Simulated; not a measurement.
# Si2Nb2PrC, r2SCAN: a self-consistent calculation at fixed positions

Program: an electronic-structure code (development build), plane waves with its own PAW datasets. The cell is a known structure type with other elements put in, at an estimated volume. It was generated, and needn't be a real material.

## Input

Lengths are in Å, energies in eV and positions fractional. Keys for the starting density, mixing and convergence are left out.

```yaml
crystal:
  lattice:
    - [4.17599, 0.0, 0.0]
    - [0.0, 4.17599, 0.0]
    - [0.0, 0.0, 5.360636]
  atoms:
    - { symbol: Si, position: [0.5, 0.5, 0.2788] }
    - { symbol: Si, position: [0.5, 0.5, 0.7212] }
    - { symbol: Nb, position: [0.0, 0.5, 0.0] }
    - { symbol: Nb, position: [0.5, 0.0, 0.0] }
    - { symbol: Pr, position: [0.0, 0.0, 0.5] }
    - { symbol: C, position: [0.0, 0.0, 0.0] }
kpoints:
  mp_grid: { grid: [4, 4, 4], shift: [0.0, 0.0, 0.0] }
magnetization:
  spin_polarized: false
scf:
  occupations: { method: fermi_dirac, width: 0.1087 }
  lower_state_search: standard
hamiltonian:
  pseudopotentials: { kind: paw }
  xc: r2scan
basis:
  ecutwfc: 500
```

## Result

- Free energy: -17608.0512 eV per cell, -2934.6752 eV per atom (its zero depends on the PAW datasets)
- Energy extrapolated to zero smearing: -17607.8831 eV per cell
- Valence electrons: 51
- k-points at the start of the run: 18
- Spin: not polarised

Electrons near each atom are the smooth valence density's integral over a sphere (radii in Å: Si 1.40, Nb 1.40, Pr 1.40, C 1.06). The spheres may overlap, only waves up to 11 Å⁻¹ are summed, and the values aren't ionic charges.

| Atom | Electrons |
|---|---|
| Si 1 | 3.81 |
| Si 2 | 3.81 |
| Nb 3 | 11.92 |
| Nb 4 | 11.92 |
| Pr 5 | 10.46 |
| C 6 | 4.12 |

Long-wave Fourier components of the smooth valence density, as its integral over the cell times exp(-iG·r), in electrons:

| h k l | d, Å | Re | Im |
|---|---|---|---|
| 0 0 1 | 5.361 | 13.6 | 0.00 |
| 0 1 0 | 4.176 | 6.92 | 0.00 |
| 1 0 0 | 4.176 | 6.92 | 0.00 |
| 0 1 1 | 3.294 | -3.20 | 0.00 |
| 0 1 -1 | 3.294 | -3.20 | 0.00 |
| 1 0 1 | 3.294 | -3.20 | 0.00 |
| 1 0 -1 | 3.294 | -3.20 | 0.00 |
| 1 1 0 | 2.953 | -3.48 | 0.00 |
| 1 -1 0 | 2.953 | -3.48 | 0.00 |
| 0 0 2 | 2.680 | 17.2 | 0.00 |
| 1 1 1 | 2.586 | -13.8 | 0.00 |
| 1 1 -1 | 2.586 | -13.8 | 0.00 |
| 1 -1 1 | 2.586 | -13.8 | 0.00 |
| 1 -1 -1 | 2.586 | -13.8 | 0.00 |

This state isn't known to be the ground state.
